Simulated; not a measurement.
# SrAs3SbRh6, PBE: a self-consistent calculation at fixed positions

Program: an electronic-structure code (development build), plane waves with its own PAW datasets. The cell is a crystal's, with a point defect. It was generated, and needn't be a real material.

## Input

Lengths are in Å, energies in eV and positions fractional. Keys for the starting density, mixing and convergence are left out.

```yaml
crystal:
  lattice:
    - [7.359107, -0.011735, 0.008069]
    - [-3.689717, 6.393658, -0.002809]
    - [0.004276, 0.00075, 3.895399]
  atoms:
    - { symbol: Sr, position: [0.003385, 0.006587, 0.988401] }
    - { symbol: As, position: [0.82022, 0.212267, 0.492809] }
    - { symbol: Sb, position: [0.397802, 0.194953, 0.468357] }
    - { symbol: As, position: [0.77433, 0.584429, 0.553396] }
    - { symbol: Rh, position: [0.523275, 0.459636, 0.986942] }
    - { symbol: Rh, position: [0.9405, 0.458507, 0.015378] }
    - { symbol: Rh, position: [0.536975, 0.06759, 0.038314] }
    - { symbol: As, position: [0.332146, 0.676314, 0.005908] }
    - { symbol: Rh, position: [0.222596, 0.806589, 0.53115] }
    - { symbol: Rh, position: [0.588479, 0.793781, 0.476581] }
    - { symbol: Rh, position: [0.193062, 0.393949, 0.445057] }
kpoints:
  mp_grid: { grid: [3, 3, 5], shift: [0.5, 0.0, 0.0] }
magnetization:
  spin_polarized: false
scf:
  occupations: { method: fermi_dirac }
  lower_state_search: "off"
hamiltonian:
  pseudopotentials: { kind: paw }
  xc: pbe
basis:
  ecutwfc: 420
```

## Result

- Free energy: -63019.1589 eV per cell, -5729.0144 eV per atom (its zero depends on the PAW datasets)
- Energy extrapolated to zero smearing: -63019.0664 eV per cell
- Valence electrons: 172
- k-points at the start of the run: 23
- Spin: not polarised

Electrons near each atom are the smooth valence density's integral over a sphere (radii in Å: Sr 1.40, As 1.40, Sb 1.40, Rh 1.40). The spheres may overlap, only waves up to 11 Å⁻¹ are summed, and the values aren't ionic charges.

| Atom | Electrons |
|---|---|
| Sr 1 | 8.15 |
| As 2 | 14.42 |
| Sb 3 | 13.65 |
| As 4 | 14.31 |
| Rh 5 | 16.52 |
| Rh 6 | 16.37 |
| Rh 7 | 16.51 |
| As 8 | 14.61 |
| Rh 9 | 16.44 |
| Rh 10 | 16.35 |
| Rh 11 | 16.48 |

Long-wave Fourier components of the smooth valence density, as its integral over the cell times exp(-iG·r), in electrons:

| h k l | d, Å | Re | Im |
|---|---|---|---|
| 0 1 0 | 6.388 | -20.0 | -1.33 |
| 1 -1 0 | 6.386 | -21.5 | 5.75 |
| 1 0 0 | 6.368 | -21.8 | -4.14 |
| 0 0 1 | 3.895 | -14.7 | -5.80 |
| 1 -2 0 | 3.691 | -5.89 | 0.75 |
| 1 1 0 | 3.681 | -2.86 | -8.99 |
| 2 -1 0 | 3.679 | -4.49 | 6.51 |
| 1 -1 1 | 3.328 | 0.83 | -0.27 |
| 0 1 1 | 3.326 | -15.1 | -4.33 |
| 1 0 1 | 3.326 | -10.5 | 4.18 |
| 0 1 -1 | 3.325 | 0.54 | 0.06 |
| 1 -1 -1 | 3.323 | -15.9 | -5.90 |
| 1 0 -1 | 3.320 | -2.23 | -3.02 |
| 0 2 0 | 3.194 | -1.18 | -1.61 |

This state isn't known to be the ground state.
